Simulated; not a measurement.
# Ge4N4O2, a composed functional: a self-consistent calculation at fixed positions

Program: an electronic-structure code (development build), plane waves with its own PAW datasets. The cell is disordered. It was generated, and needn't be a real material.

## Input

Lengths are in Å, energies in eV and positions fractional. Keys for the starting density, mixing and convergence are left out.

```yaml
crystal:
  lattice:
    - [5.050395, 0.332038, -1.026605]
    - [0.198946, 4.624905, 0.559541]
    - [0.142921, 0.322556, 6.279319]
  atoms:
    - { symbol: Ge, position: [0.270105, 0.580778, 0.180901] }
    - { symbol: Ge, position: [0.173977, 0.21303, 0.861563] }
    - { symbol: Ge, position: [0.11295, 0.071146, 0.422911] }
    - { symbol: Ge, position: [0.579636, 0.03584, 0.249609] }
    - { symbol: "N", position: [0.765491, 0.516521, 0.215455] }
    - { symbol: "N", position: [0.5983, 0.579799, 0.824791] }
    - { symbol: "N", position: [0.034804, 0.559737, 0.50067] }
    - { symbol: "N", position: [0.855886, 0.888034, 0.999055] }
    - { symbol: O, position: [0.627186, 0.217729, 0.666554] }
    - { symbol: O, position: [0.147606, 0.73621, 0.777286] }
kpoints:
  mp_grid: { grid: [4, 4, 3], shift: [0.0, 0.0, 0.5] }
magnetization:
  spin_polarized: false
scf:
  occupations: { method: fermi_dirac, width: 0.0244 }
  lower_state_search: "off"
hamiltonian:
  pseudopotentials: { kind: paw }
  xc: { exchange: r2scan, correlation: pbesol }
basis:
  ecutwfc: 500
```

## Result

- Free energy: -19890.2644 eV per cell, -1989.0264 eV per atom (its zero depends on the PAW datasets)
- Energy extrapolated to zero smearing: -19890.2601 eV per cell
- Valence electrons: 88
- k-points at the start of the run: 26
- Spin: not polarised

Electrons near each atom are the smooth valence density's integral over a sphere (radii in Å: Ge 1.40, N 1.02, O 0.95). The spheres may overlap, only waves up to 11 Å⁻¹ are summed, and the values aren't ionic charges.

| Atom | Electrons |
|---|---|
| Ge 1 | 12.52 |
| Ge 2 | 12.34 |
| Ge 3 | 12.45 |
| Ge 4 | 12.50 |
| N 5 | 4.34 |
| N 6 | 4.07 |
| N 7 | 4.35 |
| N 8 | 4.28 |
| O 9 | 5.28 |
| O 10 | 5.40 |

Long-wave Fourier components of the smooth valence density, as the integral over the cell of the density times exp(-iG·r), in electrons:

| h k l | d, Å | Re | Im |
|---|---|---|---|
| 0 0 1 | 6.082 | 3.36 | -9.95 |
| 1 0 0 | 5.053 | 5.70 | -15.4 |
| 0 1 0 | 4.563 | 6.26 | -6.38 |
| 1 0 -1 | 4.311 | -7.43 | -8.96 |
| 0 1 1 | 4.035 | -1.05 | 1.54 |
| 1 1 0 | 3.598 | -1.41 | 5.17 |
| 1 0 1 | 3.567 | -3.03 | 5.96 |
| 0 1 -1 | 3.358 | -12.6 | 7.63 |
| 1 -1 0 | 3.208 | 1.55 | 3.09 |
| 1 -1 -1 | 3.192 | -3.75 | -2.68 |
| 1 1 1 | 3.116 | 4.14 | 7.19 |
| 1 1 -1 | 3.079 | -10.7 | 3.27 |
| 0 0 2 | 3.041 | -16.7 | 8.74 |
| 1 0 -2 | 2.857 | 7.69 | -13.2 |

This state isn't known to be the ground state.
